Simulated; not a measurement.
# BaB2O5Cu, r2SCAN: a self-consistent calculation at fixed positions

Program: an electronic-structure code (development build), plane waves with its own PAW datasets. The cell is a slab in vacuum. It was generated, and needn't be a real material.

## Input

Lengths are in Å, energies in eV and positions fractional. Keys for the starting density, mixing and convergence are left out.

```yaml
crystal:
  lattice:
    - [5.771941, 0.0, 0.0]
    - [-1.771225, -5.389538, 0.0]
    - [0.0, 0.0, 15.850239]
  atoms:
    - { symbol: Ba, position: [0.999518, 0.01992, 0.078345] }
    - { symbol: B, position: [0.893244, 0.530937, 0.225396] }
    - { symbol: B, position: [0.537662, 0.174668, 0.185288] }
    - { symbol: O, position: [0.785875, 0.28824, 0.202965] }
    - { symbol: O, position: [0.074853, 0.53407, 0.01858] }
    - { symbol: O, position: [0.491805, 0.942672, 0.140493] }
    - { symbol: O, position: [0.781758, 0.713096, 0.217337] }
    - { symbol: O, position: [0.348552, 0.279816, 0.195936] }
    - { symbol: Cu, position: [0.419999, 0.622567, 0.206028] }
kpoints:
  mp_grid: { grid: [4, 4, 1], shift: [0.5, 0.5, 0.0] }
magnetization:
  spin_polarized: true
scf:
  occupations: { method: fermi_dirac }
hamiltonian:
  pseudopotentials: { kind: paw }
  xc: r2scan
basis:
  ecutwfc: 500
```

## Result

- Free energy: -15752.4817 eV per cell, -1750.2757 eV per atom (its zero depends on the PAW datasets)
- Energy extrapolated to zero smearing: -15752.4698 eV per cell
- Valence electrons: 65
- k-points at the start of the run: 8
- Spin: collinear
- Total spin moment of the cell: about 1.0 μB

Electrons near each atom are the smooth valence density's integral over a sphere (radii in Å: Ba 1.40, B 1.15, O 0.95, Cu 1.40). The spheres may overlap, only waves up to 11 Å⁻¹ are summed, and the values aren't ionic charges. The spin moments are the program's own, from other spheres that don't overlap.

| Atom | Electrons | Spin moment, μB |
|---|---|---|
| Ba 1 | 7.26 | -0.01 |
| B 2 | 4.14 | -0.07 |
| B 3 | 4.78 | -0.01 |
| O 4 | 6.03 | -0.02 |
| O 5 | 5.32 | 0.99 |
| O 6 | 5.78 | 0.02 |
| O 7 | 5.79 | 0.03 |
| O 8 | 5.83 | 0.03 |
| Cu 9 | 18.65 | 0.37 |

Long-wave Fourier components of the smooth valence density, as its integral over the cell times exp(-iG·r), in electrons:

| h k l | d, Å | Re | Im |
|---|---|---|---|
| 0 0 1 | 15.850 | 29.7 | -50.5 |
| 0 0 2 | 7.925 | -25.2 | -35.3 |
| 1 0 0 | 5.483 | -10.1 | -3.13 |
| 0 1 0 | 5.389 | -10.8 | 7.45 |
| 0 0 3 | 5.283 | -26.9 | 13.9 |
| 1 0 1 | 5.182 | 1.55 | 12.4 |
| 1 0 -1 | 5.182 | 2.58 | -19.4 |
| 0 1 1 | 5.103 | 5.51 | 11.9 |
| 0 1 -1 | 5.103 | -7.30 | -7.69 |
| 1 -1 0 | 4.635 | 2.33 | 12.3 |
| 1 0 2 | 4.509 | 19.5 | 5.92 |
| 1 0 -2 | 4.509 | 23.6 | -11.4 |
| 0 1 2 | 4.457 | 13.4 | -5.55 |
| 0 1 -2 | 4.457 | 8.70 | -4.40 |

This state isn't known to be the ground state.
